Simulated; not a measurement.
# BaNd2NiO5, r2SCAN: a self-consistent calculation at fixed positions

Program: an electronic-structure code (development build), plane waves with its own PAW datasets. The cell is strained, with displaced atoms. It was generated, and needn't be a real material.

## Input

Lengths are in Å, energies in eV and positions fractional. Keys for the starting density, mixing and convergence are left out.

```yaml
crystal:
  lattice:
    - [0.19994, 5.912479, 0.042358]
    - [3.83563, 0.129058, 0.072884]
    - [1.906917, 2.979178, -5.828749]
  atoms:
    - { symbol: Ba, position: [0.003725, 0.988241, 0.019911] }
    - { symbol: Nd, position: [0.685697, 0.231506, 0.605515] }
    - { symbol: Nd, position: [0.29168, 0.733052, 0.382501] }
    - { symbol: Ni, position: [0.504962, 0.515963, 0.00033] }
    - { symbol: O, position: [0.15504, 0.341908, 0.279411] }
    - { symbol: O, position: [0.579146, 0.357606, 0.296583] }
    - { symbol: O, position: [0.895094, 0.626413, 0.73121] }
    - { symbol: O, position: [0.374077, 0.633803, 0.744735] }
    - { symbol: O, position: [0.488983, 0.977238, 0.971742] }
kpoints:
  mp_grid: { grid: [4, 5, 3], shift: [0.5, 0.0, 0.5] }
magnetization:
  spin_polarized: false
scf:
  occupations: { method: fermi_dirac }
hamiltonian:
  pseudopotentials: { kind: paw }
  xc: r2scan
basis:
  ecutwfc: 500
```

## Result

- Free energy: -29348.1160 eV per cell, -3260.9018 eV per atom (its zero depends on the PAW datasets)
- Energy extrapolated to zero smearing: -29347.7502 eV per cell
- Valence electrons: 86
- k-points at the start of the run: 30
- Spin: not polarised

Electrons near each atom are the smooth valence density's integral over a sphere (radii in Å: Ba 1.40, Nd 1.40, Ni 1.38, O 0.95). The spheres may overlap, only waves up to 11 Å⁻¹ are summed, and the values aren't ionic charges.

| Atom | Electrons |
|---|---|
| Ba 1 | 7.36 |
| Nd 2 | 11.61 |
| Nd 3 | 11.76 |
| Ni 4 | 18.29 |
| O 5 | 5.72 |
| O 6 | 5.71 |
| O 7 | 5.61 |
| O 8 | 5.63 |
| O 9 | 5.84 |

Long-wave Fourier components of the smooth valence density, as its integral over the cell times exp(-iG·r), in electrons:

| h k l | d, Å | Re | Im |
|---|---|---|---|
| 0 0 1 | 5.883 | 8.81 | -0.19 |
| 1 0 0 | 5.302 | -23.2 | -3.08 |
| 1 0 1 | 5.250 | -23.4 | -0.71 |
| 0 1 0 | 3.680 | -17.8 | 1.76 |
| 0 1 1 | 3.600 | -8.37 | 4.56 |
| 1 1 1 | 3.314 | 1.37 | -7.07 |
| 1 0 -1 | 3.285 | -0.68 | -0.20 |
| 1 0 2 | 3.248 | -0.73 | -0.36 |
| 1 -1 0 | 3.117 | 1.45 | 1.17 |
| 2 0 1 | 2.951 | 16.4 | 3.84 |
| 0 0 2 | 2.941 | 6.17 | 3.58 |
| 1 1 0 | 2.937 | 23.8 | 1.65 |
| 1 1 2 | 2.840 | 18.0 | -3.58 |
| 0 1 -1 | 2.791 | 1.39 | 3.33 |

This state isn't known to be the ground state.
